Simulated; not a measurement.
# K2SeCs6, r2SCAN: a self-consistent calculation at fixed positions

Program: an electronic-structure code (development build), plane waves with its own PAW datasets. The cell is a known structure type with other elements put in, at an estimated volume. It was generated, and needn't be a real material.

## Input

Lengths are in Å, energies in eV and positions fractional. Keys for the starting density, mixing and convergence are left out.

```yaml
crystal:
  lattice:
    - [0.0, 5.710031, 5.710031]
    - [5.710031, 0.0, 5.710031]
    - [5.710031, 5.710031, 0.0]
  atoms:
    - { symbol: K, position: [0.25, 0.25, 0.25] }
    - { symbol: K, position: [0.75, 0.75, 0.75] }
    - { symbol: Se, position: [0.0, 0.0, 0.0] }
    - { symbol: Cs, position: [0.755, 0.245, 0.245] }
    - { symbol: Cs, position: [0.245, 0.755, 0.245] }
    - { symbol: Cs, position: [0.245, 0.755, 0.755] }
    - { symbol: Cs, position: [0.755, 0.245, 0.755] }
    - { symbol: Cs, position: [0.245, 0.245, 0.755] }
    - { symbol: Cs, position: [0.755, 0.755, 0.245] }
kpoints:
  mp_grid: { grid: [3, 3, 3], shift: [0.0, 0.0, 0.0] }
magnetization:
  spin_polarized: false
scf:
  occupations: { method: fermi_dirac }
  lower_state_search: "off"
hamiltonian:
  pseudopotentials: { kind: paw }
  xc: r2scan
basis:
  ecutwfc: 500
```

## Result

- Free energy: -42673.8848 eV per cell, -4741.5428 eV per atom (its zero depends on the PAW datasets)
- Energy extrapolated to zero smearing: -42673.7894 eV per cell
- Valence electrons: 88
- k-points at the start of the run: 4
- Spin: not polarised

Electrons near each atom are the smooth valence density's integral over a sphere (radii in Å: K 1.40, Se 1.40, Cs 1.40). The spheres may overlap, only waves up to 11 Å⁻¹ are summed, and the values aren't ionic charges.

| Atom | Electrons |
|---|---|
| K 1 | 7.88 |
| K 2 | 7.88 |
| Se 3 | 15.60 |
| Cs 4 | 6.75 |
| Cs 5 | 6.75 |
| Cs 6 | 6.75 |
| Cs 7 | 6.75 |
| Cs 8 | 6.75 |
| Cs 9 | 6.75 |

Long-wave Fourier components of the smooth valence density, as its integral over the cell times exp(-iG·r), in electrons:

| h k l | d, Å | Re | Im |
|---|---|---|---|
| 1 1 1 | 6.593 | 16.2 | 0.00 |
| 0 0 1 | 6.593 | 16.2 | 0.00 |
| 0 1 0 | 6.593 | 16.2 | 0.00 |
| 1 0 0 | 6.593 | 16.2 | 0.00 |
| 0 1 1 | 5.710 | 12.3 | 0.00 |
| 1 0 1 | 5.710 | 12.3 | 0.00 |
| 1 1 0 | 5.710 | 12.3 | 0.00 |
| 0 1 -1 | 4.038 | 15.9 | 0.00 |
| 1 0 -1 | 4.038 | 15.9 | 0.00 |
| 1 1 2 | 4.038 | 15.9 | 0.00 |
| 1 2 1 | 4.038 | 15.9 | 0.00 |
| 1 -1 0 | 4.038 | 15.9 | 0.00 |
| 2 1 1 | 4.038 | 15.9 | 0.00 |
| 0 2 1 | 3.443 | 11.9 | 0.00 |

This state isn't known to be the ground state.
